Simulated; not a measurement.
# Mn2Au4S8, a composed functional: a self-consistent calculation at fixed positions

Program: an electronic-structure code (development build), plane waves with its own PAW datasets. The cell is a known structure type with other elements put in, at an estimated volume. It was generated, and needn't be a real material.

## Input

Lengths are in Å, energies in eV and positions fractional. Keys for the starting density, mixing and convergence are left out.

```yaml
crystal:
  lattice:
    - [0.0, 5.176521, 5.176521]
    - [5.176521, 0.0, 5.176521]
    - [5.176521, 5.176521, 0.0]
  atoms:
    - { symbol: Mn, position: [0.0, 0.0, 0.0] }
    - { symbol: Mn, position: [0.25, 0.25, 0.25] }
    - { symbol: Au, position: [0.625, 0.625, 0.625] }
    - { symbol: Au, position: [0.125, 0.625, 0.625] }
    - { symbol: Au, position: [0.625, 0.625, 0.125] }
    - { symbol: Au, position: [0.625, 0.125, 0.625] }
    - { symbol: S, position: [0.384, 0.384, 0.384] }
    - { symbol: S, position: [0.402, 0.866, 0.866] }
    - { symbol: S, position: [0.384, 0.384, 0.848] }
    - { symbol: S, position: [0.866, 0.402, 0.866] }
    - { symbol: S, position: [0.848, 0.384, 0.384] }
    - { symbol: S, position: [0.866, 0.866, 0.866] }
    - { symbol: S, position: [0.384, 0.848, 0.384] }
    - { symbol: S, position: [0.866, 0.866, 0.402] }
kpoints:
  mp_grid: { grid: [3, 3, 3], shift: [0.0, 0.0, 0.0] }
magnetization:
  spin_polarized: false
scf:
  occupations: { method: fermi_dirac }
  lower_state_search: "off"
hamiltonian:
  pseudopotentials: { kind: paw }
  xc: { exchange: r2scan, correlation: pbe }
basis:
  ecutwfc: 500
```

## Result

- Free energy: -67697.7972 eV per cell, -4835.5569 eV per atom (its zero depends on the PAW datasets)
- Energy extrapolated to zero smearing: -67697.6888 eV per cell
- Valence electrons: 154
- k-points at the start of the run: 4
- Spin: not polarised

Electrons near each atom are the smooth valence density's integral over a sphere (radii in Å: Mn 1.40, Au 1.40, S 1.32). The spheres may overlap, only waves up to 11 Å⁻¹ are summed, and the values aren't ionic charges.

| Atom | Electrons |
|---|---|
| Mn 1 | 14.22 |
| Mn 2 | 14.22 |
| Au 3 | 17.95 |
| Au 4 | 17.95 |
| Au 5 | 17.95 |
| Au 6 | 17.95 |
| S 7 | 5.37 |
| S 8 | 5.37 |
| S 9 | 5.37 |
| S 10 | 5.37 |
| S 11 | 5.37 |
| S 12 | 5.37 |
| S 13 | 5.37 |
| S 14 | 5.37 |

Long-wave Fourier components of the smooth valence density, as its integral over the cell times exp(-iG·r), in electrons:

| h k l | d, Å | Re | Im |
|---|---|---|---|
| 0 0 1 | 5.977 | -12.3 | 12.3 |
| 0 1 0 | 5.977 | -12.3 | 12.3 |
| 1 0 0 | 5.977 | -12.3 | 12.3 |
| 1 1 1 | 5.977 | -12.3 | -12.3 |
| 0 1 -1 | 3.660 | 23.2 | 0.00 |
| 1 0 -1 | 3.660 | 23.2 | 0.00 |
| 1 1 2 | 3.660 | 23.2 | 0.00 |
| 1 2 1 | 3.660 | 23.2 | 0.00 |
| 1 -1 0 | 3.660 | 23.2 | 0.00 |
| 2 1 1 | 3.660 | 23.2 | 0.00 |
| 0 1 2 | 3.122 | 27.2 | 27.2 |
| 0 2 1 | 3.122 | 27.2 | 27.2 |
| 1 0 2 | 3.122 | 27.2 | 27.2 |
| 1 1 -1 | 3.122 | 27.2 | -27.2 |

This state isn't known to be the ground state.
